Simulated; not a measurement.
# I2Sb2Se4Hf2, PBEsol: a self-consistent calculation at fixed positions

Program: an electronic-structure code (development build), plane waves with its own PAW datasets. The cell is a known structure type with other elements put in, at an estimated volume. It was generated, and needn't be a real material.

## Input

Lengths are in Å, energies in eV and positions fractional. Keys for the starting density, mixing and convergence are left out.

```yaml
crystal:
  lattice:
    - [0.0, 4.078261, 0.0]
    - [6.729398, -2.03913, 0.0]
    - [0.226321, 0.0, -10.208556]
  atoms:
    - { symbol: I, position: [0.36336, 0.72672, 0.9229] }
    - { symbol: I, position: [0.63664, 0.27328, 0.0771] }
    - { symbol: Sb, position: [0.29385, 0.5877, 0.31524] }
    - { symbol: Sb, position: [0.70615, 0.4123, 0.68476] }
    - { symbol: Se, position: [0.07442, 0.14884, 0.74199] }
    - { symbol: Se, position: [0.92558, 0.85116, 0.25801] }
    - { symbol: Se, position: [0.3611, 0.7222, 0.55477] }
    - { symbol: Se, position: [0.6389, 0.2778, 0.44523] }
    - { symbol: Hf, position: [0.0, 0.0, 0.5] }
    - { symbol: Hf, position: [0.0, 0.0, 0.0] }
kpoints:
  mp_grid: { grid: [5, 3, 2], shift: [0.0, 0.5, 0.5] }
magnetization:
  spin_polarized: false
scf:
  occupations: { method: fermi_dirac }
  lower_state_search: "off"
hamiltonian:
  pseudopotentials: { kind: paw }
  xc: pbesol
basis:
  ecutwfc: 420
```

## Result

- Free energy: -80577.9712 eV per cell, -8057.7971 eV per atom (its zero depends on the PAW datasets)
- Energy extrapolated to zero smearing: -80577.8037 eV per cell
- Valence electrons: 180
- k-points at the start of the run: 15
- Spin: not polarised

Electrons near each atom are the smooth valence density's integral over a sphere (radii in Å: I 1.40, Sb 1.40, Se 1.40, Hf 1.40). The spheres may overlap, only waves up to 11 Å⁻¹ are summed, and the values aren't ionic charges.

| Atom | Electrons |
|---|---|
| I 1 | 15.13 |
| I 2 | 15.13 |
| Sb 3 | 12.99 |
| Sb 4 | 12.99 |
| Se 5 | 15.07 |
| Se 6 | 15.07 |
| Se 7 | 15.03 |
| Se 8 | 15.03 |
| Hf 9 | 23.85 |
| Hf 10 | 23.90 |

Long-wave Fourier components of the smooth valence density, as its integral over the cell times exp(-iG·r), in electrons:

| h k l | d, Å | Re | Im |
|---|---|---|---|
| 0 0 1 | 10.209 | -13.2 | 0.00 |
| 0 1 0 | 6.728 | 32.6 | 0.00 |
| 0 1 1 | 5.676 | 20.6 | 0.00 |
| 0 1 -1 | 5.561 | -3.47 | 0.00 |
| 0 0 2 | 5.104 | 37.3 | 0.00 |
| 0 1 2 | 4.111 | 18.0 | 0.00 |
| 0 1 -2 | 4.024 | 47.3 | 0.00 |
| 1 0 0 | 3.903 | 24.5 | 0.00 |
| 1 -1 0 | 3.903 | 24.5 | 0.00 |
| 1 0 1 | 3.653 | 9.76 | 0.00 |
| 1 -1 -1 | 3.653 | 9.75 | 0.00 |
| 1 0 -1 | 3.638 | -5.23 | 0.00 |
| 1 -1 1 | 3.638 | -5.23 | 0.00 |
| 0 0 3 | 3.403 | 12.4 | 0.00 |

This state isn't known to be the ground state.
